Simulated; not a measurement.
# Ba2CoMoO6, PBE +U: a self-consistent calculation at fixed positions

Program: an electronic-structure code (development build), plane waves with its own PAW datasets. The cell is a known structure type with other elements put in, at an estimated volume. It was generated, and needn't be a real material.

## Input

Lengths are in Å, energies in eV and positions fractional. Keys for the starting density, mixing and convergence are left out.

```yaml
crystal:
  lattice:
    - [0.0, 4.06902965, 4.06902965]
    - [4.06902965, 0.0, 4.06902965]
    - [4.06902965, 4.06902965, 0.0]
  atoms:
    - { symbol: Ba, position: [0.25, 0.25, 0.25] }
    - { symbol: Ba, position: [0.75, 0.75, 0.75] }
    - { symbol: Co, position: [0.0, 0.0, 0.0], spin: 3.0 }
    - { symbol: Mo, position: [0.5, 0.5, 0.5], spin: 2.0 }
    - { symbol: O, position: [0.7395, 0.2605, 0.2605] }
    - { symbol: O, position: [0.2605, 0.7395, 0.2605] }
    - { symbol: O, position: [0.2605, 0.7395, 0.7395] }
    - { symbol: O, position: [0.7395, 0.2605, 0.7395] }
    - { symbol: O, position: [0.2605, 0.2605, 0.7395] }
    - { symbol: O, position: [0.7395, 0.7395, 0.2605] }
kpoints:
  mp_grid: { grid: [4, 4, 4], shift: [0.0, 0.0, 0.0] }
magnetization:
  spin_polarized: true
scf:
  occupations: { method: fermi_dirac }
hamiltonian:
  pseudopotentials: { kind: paw }
  xc: pbe
  hubbard:
    projectors: all-electron-ortho-atomic
    sites:
      - { species: Co, l: d, u_eff: 2.23 }
      - { species: O, l: p, u_eff: 0.0 }
    v: [{ species: [Co, O], l: [d, p], v: 1.32, r_cut: 2.544 }]
basis:
  ecutwfc: 420
```

## Result

- Free energy: -25392.8737 eV per cell, -2539.2874 eV per atom (its zero depends on the PAW datasets)
- Energy extrapolated to zero smearing: -25392.8717 eV per cell
- Valence electrons: 87
- k-points at the start of the run: 36 (the crystal's symmetry wasn't imposed)
- Spin: collinear
- Total spin moment of the cell: about 3.0 μB

Electrons near each atom are the smooth valence density's integral over a sphere (radii in Å: Ba 1.40, Co 1.39, Mo 1.40, O 0.95). The spheres may overlap, only waves up to 11 Å⁻¹ are summed, and the values aren't ionic charges. The spin moments are the program's own, from other spheres that don't overlap.

| Atom | Electrons | Spin moment, μB |
|---|---|---|
| Ba 1 | 7.41 | 0.00 |
| Ba 2 | 7.41 | 0.00 |
| Co 3 | 16.37 | 2.52 |
| Mo 4 | 13.54 | 0.01 |
| O 5 | 5.70 | 0.06 |
| O 6 | 5.70 | 0.06 |
| O 7 | 5.70 | 0.06 |
| O 8 | 5.70 | 0.06 |
| O 9 | 5.70 | 0.06 |
| O 10 | 5.70 | 0.06 |

Long-wave Fourier components of the smooth valence density, as its integral over the cell times exp(-iG·r), in electrons:

| h k l | d, Å | Re | Im |
|---|---|---|---|
| 0 0 1 | 4.699 | 2.08 | 0.00 |
| 0 1 0 | 4.699 | 2.09 | 0.00 |
| 1 0 0 | 4.699 | 2.08 | 0.00 |
| 1 1 1 | 4.699 | 2.08 | 0.00 |
| 0 1 1 | 4.069 | 23.4 | 0.00 |
| 1 0 1 | 4.069 | 23.4 | 0.00 |
| 1 1 0 | 4.069 | 23.4 | 0.00 |
| 0 1 -1 | 2.877 | 17.1 | 0.00 |
| 1 0 -1 | 2.877 | 17.0 | 0.00 |
| 1 1 2 | 2.877 | 17.0 | 0.00 |
| 1 2 1 | 2.877 | 17.1 | 0.00 |
| 1 -1 0 | 2.877 | 17.1 | 0.00 |
| 2 1 1 | 2.877 | 17.0 | 0.00 |
| 0 1 2 | 2.454 | 5.69 | 0.00 |

This state isn't known to be the ground state.
